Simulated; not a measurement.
# Ba2MnMoO6, r2SCAN: a self-consistent calculation at fixed positions

Program: an electronic-structure code (development build), plane waves with its own PAW datasets. The cell is a slab in vacuum. It was generated, and needn't be a real material.

## Input

Lengths are in Å, energies in eV and positions fractional. Keys for the starting density, mixing and convergence are left out.

```yaml
crystal:
  lattice:
    - [7.87722, 0.0, 0.0]
    - [-0.156089, -5.668979, 0.0]
    - [0.0, 0.0, 18.63837376]
  atoms:
    - { symbol: Ba, position: [0.366083, 0.627226, 0.46239499] }
    - { symbol: Ba, position: [0.871363, 0.642295, 0.46213014] }
    - { symbol: Mn, position: [0.612088, 0.11553, 0.46007242] }
    - { symbol: Mo, position: [0.11878, 0.14183, 0.46195609] }
    - { symbol: O, position: [0.116573, 0.389308, 0.53201396] }
    - { symbol: O, position: [0.641479, 0.888104, 0.53996949] }
    - { symbol: O, position: [0.613916, 0.392733, 0.54395163] }
    - { symbol: O, position: [0.118416, 0.892286, 0.53310655] }
    - { symbol: O, position: [0.374961, 0.136382, 0.4597348] }
    - { symbol: O, position: [0.868338, 0.111363, 0.45604837] }
kpoints:
  mp_grid: { grid: [3, 3, 1], shift: [0.0, 0.5, 0.0] }
magnetization:
  spin_polarized: false
scf:
  occupations: { method: fermi_dirac }
  lower_state_search: "off"
hamiltonian:
  pseudopotentials: { kind: paw }
  xc: r2scan
efield:
  axis: 3
  dipole_correction: true
basis:
  ecutwfc: 500
```

## Result

- Free energy: -24207.0476 eV per cell, -2420.7048 eV per atom (its zero depends on the PAW datasets)
- Energy extrapolated to zero smearing: -24206.8608 eV per cell
- Valence electrons: 85
- k-points at the start of the run: 5
- Spin: not polarised

Electrons near each atom are the smooth valence density's integral over a sphere (radii in Å: Ba 1.40, Mn 1.40, Mo 1.40, O 0.95). The spheres may overlap, only waves up to 11 Å⁻¹ are summed, and the values aren't ionic charges.

| Atom | Electrons |
|---|---|
| Ba 1 | 7.35 |
| Ba 2 | 7.37 |
| Mn 3 | 14.66 |
| Mo 4 | 12.98 |
| O 5 | 5.56 |
| O 6 | 5.40 |
| O 7 | 5.35 |
| O 8 | 5.54 |
| O 9 | 5.67 |
| O 10 | 5.65 |

Long-wave Fourier components of the smooth valence density, as its integral over the cell times exp(-iG·r), in electrons:

| h k l | d, Å | Re | Im |
|---|---|---|---|
| 0 0 1 | 18.638 | -81.2 | -8.70 |
| 0 0 2 | 9.319 | 70.4 | 15.6 |
| 1 0 0 | 7.874 | -0.96 | 1.14 |
| 1 0 1 | 7.253 | 0.58 | -1.07 |
| 1 0 -1 | 7.253 | 1.17 | -0.96 |
| 0 0 3 | 6.213 | -55.1 | -19.8 |
| 1 0 2 | 6.015 | -0.21 | 0.54 |
| 1 0 -2 | 6.015 | -1.01 | 0.70 |
| 0 1 0 | 5.669 | 16.0 | -15.3 |
| 0 1 1 | 5.424 | -19.3 | 10.3 |
| 0 1 -1 | 5.424 | -11.4 | 18.9 |
| 1 0 3 | 4.877 | -0.13 | 0.54 |
| 1 0 -3 | 4.877 | 0.39 | -0.41 |
| 0 1 2 | 4.843 | 21.0 | -4.77 |

This state isn't known to be the ground state.
